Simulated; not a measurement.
# O4Cs4Cu4, r2SCAN: a self-consistent calculation at fixed positions

Program: an electronic-structure code (development build), plane waves with its own PAW datasets. The cell matches entry 1536681 of the Crystallography Open Database, at 1.044 times its volume per atom.

## Input

Lengths are in Å, energies in eV and positions fractional. Keys for the starting density, mixing and convergence are left out.

```yaml
crystal:
  lattice:
    - [-5.15948421, 5.19296101, 2.99211535]
    - [0.0, -5.19296101, 2.99211535]
    - [-5.15948421, -5.19296101, -2.99211535]
  atoms:
    - { symbol: O, position: [0.30895, 0.1337, 0.44105] }
    - { symbol: O, position: [0.80895, 0.1337, 0.94105] }
    - { symbol: O, position: [0.19185, 0.8679, 0.05815] }
    - { symbol: O, position: [0.69185, 0.8679, 0.55815] }
    - { symbol: Cs, position: [0.03875, 0.6725, 0.71125] }
    - { symbol: Cs, position: [0.53875, 0.6725, 0.21125] }
    - { symbol: Cs, position: [0.46125, 0.3275, 0.78875] }
    - { symbol: Cs, position: [0.96125, 0.3275, 0.28875] }
    - { symbol: Cu, position: [0.0031, 0.0062, 0.9969] }
    - { symbol: Cu, position: [0.5031, 0.0062, 0.4969] }
    - { symbol: Cu, position: [0.2531, 0.0062, 0.2469] }
    - { symbol: Cu, position: [0.7531, 0.0062, 0.7469] }
kpoints:
  mp_grid: { grid: [3, 4, 3], shift: [0.5, 0.0, 0.5] }
magnetization:
  spin_polarized: true
scf:
  occupations: { method: fermi_dirac }
hamiltonian:
  pseudopotentials: { kind: paw }
  xc: r2scan
basis:
  ecutwfc: 500
```

## Result

- Free energy: -51544.9831 eV per cell, -4295.4153 eV per atom (its zero depends on the PAW datasets)
- Energy extrapolated to zero smearing: -51544.9829 eV per cell
- Valence electrons: 136
- k-points at the start of the run: 14
- Spin: collinear, with every site's spin moment under 0.01 μB

Electrons near each atom are the smooth valence density's integral over a sphere (radii in Å: O 0.95, Cs 1.40, Cu 1.40). The spheres may overlap, only waves up to 11 Å⁻¹ are summed, and the values aren't ionic charges.

| Atom | Electrons |
|---|---|
| O 1 | 5.62 |
| O 2 | 5.62 |
| O 3 | 5.62 |
| O 4 | 5.62 |
| Cs 5 | 6.70 |
| Cs 6 | 6.70 |
| Cs 7 | 6.70 |
| Cs 8 | 6.70 |
| Cu 9 | 18.90 |
| Cu 10 | 18.90 |
| Cu 11 | 18.90 |
| Cu 12 | 18.90 |

Long-wave Fourier components of the smooth valence density, as the integral over the cell of the density times exp(-iG·r), in electrons:

| h k l | d, Å | Re | Im |
|---|---|---|---|
| 1 -1 -1 | 5.193 | 52.9 | 0.00 |
| 0 1 0 | 5.185 | 72.8 | -2.77 |
| 1 0 -1 | 5.185 | 72.8 | -2.77 |
| 0 1 2 | 3.660 | 34.2 | 0.00 |
| 2 -1 0 | 3.660 | -34.2 | 0.00 |
| 0 0 2 | 3.657 | 0.24 | 0.07 |
| 1 -1 1 | 3.657 | -0.24 | -0.07 |
| 2 0 0 | 3.657 | -0.24 | 0.07 |
| 1 1 1 | 3.657 | 0.24 | -0.07 |
| 1 -2 -1 | 2.997 | 55.3 | 2.20 |
| 2 -1 -2 | 2.997 | 55.3 | -2.20 |
| 1 1 -1 | 2.992 | 87.5 | -4.71 |
| 2 -2 -2 | 2.596 | 35.2 | 0.00 |
| 0 2 0 | 2.593 | 47.4 | -4.19 |

This state isn't known to be the ground state.
